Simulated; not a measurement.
# K2Nb2S8Ag4, r2SCAN: a self-consistent calculation at fixed positions

Program: an electronic-structure code (development build), plane waves with its own PAW datasets. The cell is a slab in vacuum. It was generated, and needn't be a real material.

## Input

Lengths are in Å, energies in eV and positions fractional. Keys for the starting density, mixing and convergence are left out.

```yaml
crystal:
  lattice:
    - [7.263882, 0.0, 0.0]
    - [-0.108376, -9.289992, 0.0]
    - [0.0, 0.0, 21.21183832]
  atoms:
    - { symbol: K, position: [0.754582, 0.507058, 0.59928037] }
    - { symbol: K, position: [0.258674, 0.675132, 0.45016993] }
    - { symbol: Nb, position: [0.743839, 0.844195, 0.49160514] }
    - { symbol: Nb, position: [0.245521, 0.257307, 0.44014011] }
    - { symbol: S, position: [0.760445, 0.010875, 0.4087322] }
    - { symbol: S, position: [0.253622, 0.029023, 0.40071963] }
    - { symbol: Ag, position: [0.734235, 0.939778, 0.59511771] }
    - { symbol: Ag, position: [0.234758, 0.336435, 0.55203194] }
    - { symbol: S, position: [0.003109, 0.897149, 0.55141994] }
    - { symbol: S, position: [0.986414, 0.301953, 0.49560173] }
    - { symbol: S, position: [0.479517, 0.889314, 0.54055724] }
    - { symbol: S, position: [0.503554, 0.295793, 0.4965602] }
    - { symbol: Ag, position: [0.999343, 0.053979, 0.45682529] }
    - { symbol: Ag, position: [0.499282, 0.056327, 0.47011663] }
    - { symbol: S, position: [0.752967, 0.636861, 0.45825162] }
    - { symbol: S, position: [0.2409, 0.559188, 0.59301615] }
kpoints:
  mp_grid: { grid: [3, 2, 1], shift: [0.5, 0.5, 0.0] }
magnetization:
  spin_polarized: false
scf:
  occupations: { method: fermi_dirac }
  lower_state_search: "off"
hamiltonian:
  pseudopotentials: { kind: paw }
  xc: r2scan
efield:
  axis: 3
  dipole_correction: true
basis:
  ecutwfc: 500
```

## Result

- Free energy: -49875.0089 eV per cell, -3117.1881 eV per atom (its zero depends on the PAW datasets)
- Energy extrapolated to zero smearing: -49874.8729 eV per cell
- Valence electrons: 168
- k-points at the start of the run: 3
- Spin: not polarised

Electrons near each atom are the smooth valence density's integral over a sphere (radii in Å: K 1.40, Nb 1.40, S 1.32, Ag 1.40). The spheres may overlap, only waves up to 11 Å⁻¹ are summed, and the values aren't ionic charges.

| Atom | Electrons |
|---|---|
| K 1 | 7.79 |
| K 2 | 7.80 |
| Nb 3 | 12.26 |
| Nb 4 | 11.83 |
| S 5 | 5.85 |
| S 6 | 5.68 |
| Ag 7 | 18.52 |
| Ag 8 | 18.63 |
| S 9 | 5.59 |
| S 10 | 5.64 |
| S 11 | 5.86 |
| S 12 | 5.63 |
| Ag 13 | 18.88 |
| Ag 14 | 18.80 |
| S 15 | 5.61 |
| S 16 | 5.27 |

Long-wave Fourier components of the smooth valence density, as its integral over the cell times exp(-iG·r), in electrons:

| h k l | d, Å | Re | Im |
|---|---|---|---|
| 0 0 1 | 21.212 | -154 | 3.28 |
| 0 0 2 | 10.606 | 116 | -3.04 |
| 0 1 0 | 9.290 | 43.1 | -14.0 |
| 0 1 1 | 8.510 | -46.2 | 3.33 |
| 0 1 -1 | 8.510 | -33.4 | 24.8 |
| 1 0 0 | 7.263 | 0.34 | -0.40 |
| 0 0 3 | 7.071 | -68.7 | -2.52 |
| 0 1 2 | 6.988 | 41.3 | 4.59 |
| 0 1 -2 | 6.988 | 20.9 | -32.5 |
| 1 0 1 | 6.872 | -9.65 | 0.52 |
| 1 0 -1 | 6.872 | 9.73 | 3.09 |
| 1 0 2 | 5.993 | 13.8 | -2.93 |
| 1 0 -2 | 5.993 | -16.0 | -7.35 |
| 1 -1 0 | 5.755 | 32.4 | 29.9 |

This state isn't known to be the ground state.
